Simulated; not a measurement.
# Mo6S8Ag, r2SCAN: a self-consistent calculation at fixed positions

Program: an electronic-structure code (development build), plane waves with its own PAW datasets. The cell is a slab in vacuum. It was generated, and needn't be a real material.

## Input

Lengths are in Å, energies in eV and positions fractional. Keys for the starting density, mixing and convergence are left out.

```yaml
crystal:
  lattice:
    - [14.179073, 0.0, 0.0]
    - [0.292422, 6.452796, 0.0]
    - [0.0, 0.0, 19.5144095]
  atoms:
    - { symbol: Mo, position: [0.28207, 0.239094, 0.46786232] }
    - { symbol: Mo, position: [0.261227, 0.767493, 0.54061311] }
    - { symbol: S, position: [0.898009, 0.382268, 0.50821027] }
    - { symbol: S, position: [0.65767, 0.613166, 0.49701616] }
    - { symbol: S, position: [0.104501, 0.758498, 0.51748527] }
    - { symbol: S, position: [0.442101, 0.240301, 0.48242698] }
    - { symbol: S, position: [0.671059, 0.119462, 0.45035715] }
    - { symbol: S, position: [0.886308, 0.86765, 0.55158756] }
    - { symbol: S, position: [0.127193, 0.23082, 0.46730038] }
    - { symbol: S, position: [0.42096, 0.7638, 0.53952357] }
    - { symbol: Mo, position: [0.188061, 0.560531, 0.44540598] }
    - { symbol: Mo, position: [0.368089, 0.439641, 0.56442443] }
    - { symbol: Ag, position: [0.97671, 0.010264, 0.43557557] }
    - { symbol: Mo, position: [0.180221, 0.409384, 0.56094433] }
    - { symbol: Mo, position: [0.373937, 0.581511, 0.44331028] }
kpoints:
  mp_grid: { grid: [2, 3, 1], shift: [0.5, 0.5, 0.0] }
magnetization:
  spin_polarized: false
scf:
  occupations: { method: fermi_dirac, width: 0.0156 }
  lower_state_search: "off"
hamiltonian:
  pseudopotentials: { kind: paw }
  xc: r2scan
efield:
  axis: 3
  dipole_correction: true
basis:
  ecutwfc: 500
```

## Result

- Free energy: -44637.1974 eV per cell, -2975.8132 eV per atom (its zero depends on the PAW datasets)
- Energy extrapolated to zero smearing: -44637.1836 eV per cell
- Valence electrons: 151
- k-points at the start of the run: 3
- Spin: not polarised

Electrons near each atom are the smooth valence density's integral over a sphere (radii in Å: Mo 1.40, S 1.32, Ag 1.40). The spheres may overlap, only waves up to 11 Å⁻¹ are summed, and the values aren't ionic charges.

| Atom | Electrons |
|---|---|
| Mo 1 | 13.21 |
| Mo 2 | 13.04 |
| S 3 | 4.78 |
| S 4 | 4.72 |
| S 5 | 5.63 |
| S 6 | 5.56 |
| S 7 | 4.72 |
| S 8 | 4.79 |
| S 9 | 5.75 |
| S 10 | 5.66 |
| Mo 11 | 13.21 |
| Mo 12 | 13.01 |
| Ag 13 | 17.79 |
| Mo 14 | 12.90 |
| Mo 15 | 12.82 |

Long-wave Fourier components of the smooth valence density, as its integral over the cell times exp(-iG·r), in electrons:

| h k l | d, Å | Re | Im |
|---|---|---|---|
| 0 0 1 | 19.514 | -142 | -5.00 |
| 1 0 0 | 14.165 | 8.16 | -63.3 |
| 1 0 1 | 11.463 | -4.39 | 54.2 |
| 1 0 -1 | 11.463 | -10.3 | 64.3 |
| 0 0 2 | 9.757 | 116 | 9.22 |
| 1 0 2 | 8.035 | 0.02 | -39.1 |
| 1 0 -2 | 8.035 | 9.96 | -57.1 |
| 2 0 0 | 7.082 | -20.2 | 16.8 |
| 2 0 1 | 6.657 | 17.3 | -21.3 |
| 2 0 -1 | 6.657 | 21.3 | -9.42 |
| 0 0 3 | 6.505 | -79.9 | -12.1 |
| 0 1 0 | 6.453 | -22.7 | -1.59 |
| 0 1 1 | 6.127 | 17.5 | -5.86 |
| 0 1 -1 | 6.127 | 25.0 | 8.85 |

This state isn't known to be the ground state.
